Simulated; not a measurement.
# N4Sm4, PBE: a self-consistent calculation at fixed positions

Program: an electronic-structure code (development build), plane waves with its own PAW datasets. The cell is disordered. It was generated, and needn't be a real material.

## Input

Lengths are in Å, energies in eV and positions fractional. Keys for the starting density, mixing and convergence are left out.

```yaml
crystal:
  lattice:
    - [5.463238, 0.087348, 0.390556]
    - [0.029408, 5.633072, -1.149954]
    - [0.355739, -0.224779, 4.471015]
  atoms:
    - { symbol: "N", position: [0.864531, 0.967487, 0.292442] }
    - { symbol: "N", position: [0.087529, 0.026344, 0.023639] }
    - { symbol: "N", position: [0.070836, 0.308218, 0.312183] }
    - { symbol: "N", position: [0.174844, 0.769171, 0.620097] }
    - { symbol: Sm, position: [0.737962, 0.77946, 0.786574] }
    - { symbol: Sm, position: [0.679871, 0.392731, 0.169066] }
    - { symbol: Sm, position: [0.187804, 0.630959, 0.074224] }
    - { symbol: Sm, position: [0.376297, 0.136213, 0.62754] }
kpoints:
  mp_grid: { grid: [4, 3, 4], shift: [0.5, 0.0, 0.5] }
magnetization:
  spin_polarized: false
scf:
  occupations: { method: fermi_dirac }
  lower_state_search: "off"
hamiltonian:
  pseudopotentials: { kind: paw }
  xc: pbe
basis:
  ecutwfc: 420
```

## Result

- Free energy: -34494.8580 eV per cell, -4311.8572 eV per atom (its zero depends on the PAW datasets)
- Energy extrapolated to zero smearing: -34493.6962 eV per cell
- Valence electrons: 84
- k-points at the start of the run: 24
- Spin: not polarised

Electrons near each atom are the smooth valence density's integral over a sphere (radii in Å: N 1.02, Sm 1.40). The spheres may overlap, only waves up to 11 Å⁻¹ are summed, and the values aren't ionic charges.

| Atom | Electrons |
|---|---|
| N 1 | 4.63 |
| N 2 | 4.71 |
| N 3 | 4.61 |
| N 4 | 4.71 |
| Sm 5 | 13.93 |
| Sm 6 | 13.94 |
| Sm 7 | 14.04 |
| Sm 8 | 13.87 |

Long-wave Fourier components of the smooth valence density, as the integral over the cell of the density times exp(-iG·r), in electrons:

| h k l | d, Å | Re | Im |
|---|---|---|---|
| 0 1 0 | 5.564 | -0.46 | 4.91 |
| 1 0 0 | 5.411 | 2.10 | -1.34 |
| 0 0 1 | 4.298 | 8.72 | -1.32 |
| 1 1 0 | 3.970 | -1.51 | 6.75 |
| 0 1 -1 | 3.910 | 0.11 | -5.47 |
| 1 -1 0 | 3.794 | 2.14 | -11.8 |
| 1 0 1 | 3.654 | 8.44 | -5.02 |
| 1 -1 1 | 3.349 | 1.85 | 13.7 |
| 1 0 -1 | 3.136 | 3.05 | 11.4 |
| 0 1 1 | 3.050 | -20.1 | 20.0 |
| 1 1 -1 | 3.016 | 13.2 | 22.5 |
| 1 1 1 | 2.826 | 9.39 | -17.2 |
| 0 2 0 | 2.782 | -7.06 | -2.05 |
| 2 0 0 | 2.705 | -17.0 | -9.45 |

This state isn't known to be the ground state. Spin polarisation was switched off, and a magnetic state may lie much lower.
